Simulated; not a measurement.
# Ca2Cd2Sn2, r2SCAN: a self-consistent calculation at fixed positions

Program: an electronic-structure code (development build), plane waves with its own PAW datasets. The cell is a known structure type with other elements put in, at an estimated volume. It was generated, and needn't be a real material.

## Input

Lengths are in Å, energies in eV and positions fractional. Keys for the starting density, mixing and convergence are left out.

```yaml
crystal:
  lattice:
    - [4.896955, 0.0, 0.0]
    - [-2.448478, 4.240889, 0.0]
    - [0.0, 0.0, 8.024484]
  atoms:
    - { symbol: Ca, position: [0.0, 0.0, 0.247] }
    - { symbol: Ca, position: [0.0, 0.0, 0.747] }
    - { symbol: Cd, position: [0.3333, 0.6667, 0.0518] }
    - { symbol: Cd, position: [0.6666, 0.3333, 0.5518] }
    - { symbol: Sn, position: [0.3333, 0.6667, 0.467] }
    - { symbol: Sn, position: [0.6666, 0.3333, 0.967] }
kpoints:
  mp_grid: { grid: [4, 4, 3], shift: [0.0, 0.0, 0.5] }
magnetization:
  spin_polarized: false
scf:
  occupations: { method: fermi_dirac }
  lower_state_search: "off"
hamiltonian:
  pseudopotentials: { kind: paw }
  xc: r2scan
basis:
  ecutwfc: 500
```

## Result

- Free energy: -32260.3879 eV per cell, -5376.7313 eV per atom (its zero depends on the PAW datasets)
- Energy extrapolated to zero smearing: -32260.3721 eV per cell
- Valence electrons: 88
- k-points at the start of the run: 17
- Spin: not polarised

Electrons near each atom are the smooth valence density's integral over a sphere (radii in Å: Ca 1.40, Cd 1.40, Sn 1.40). The spheres may overlap, only waves up to 11 Å⁻¹ are summed, and the values aren't ionic charges.

| Atom | Electrons |
|---|---|
| Ca 1 | 8.37 |
| Ca 2 | 8.37 |
| Cd 3 | 18.78 |
| Cd 4 | 18.78 |
| Sn 5 | 12.30 |
| Sn 6 | 12.30 |

Long-wave Fourier components of the smooth valence density, as the integral over the cell of the density times exp(-iG·r), in electrons:

| h k l | d, Å | Re | Im |
|---|---|---|---|
| 0 1 0 | 4.241 | -12.5 | 0.00 |
| 1 0 0 | 4.241 | -12.6 | -0.01 |
| 1 -1 0 | 4.241 | -12.6 | -0.01 |
| 0 0 2 | 4.012 | 29.9 | -11.5 |
| 0 1 1 | 3.749 | 12.0 | 8.65 |
| 0 1 -1 | 3.749 | -12.0 | 8.65 |
| 1 0 1 | 3.749 | -12.0 | -8.66 |
| 1 0 -1 | 3.749 | 12.0 | -8.64 |
| 1 -1 1 | 3.749 | 12.0 | 8.66 |
| 1 -1 -1 | 3.749 | -12.0 | 8.64 |
| 0 1 2 | 2.915 | -28.6 | 4.36 |
| 0 1 -2 | 2.915 | -28.6 | -4.36 |
| 1 0 2 | 2.915 | -28.6 | 4.36 |
| 1 0 -2 | 2.915 | -28.6 | -4.37 |

This state isn't known to be the ground state.
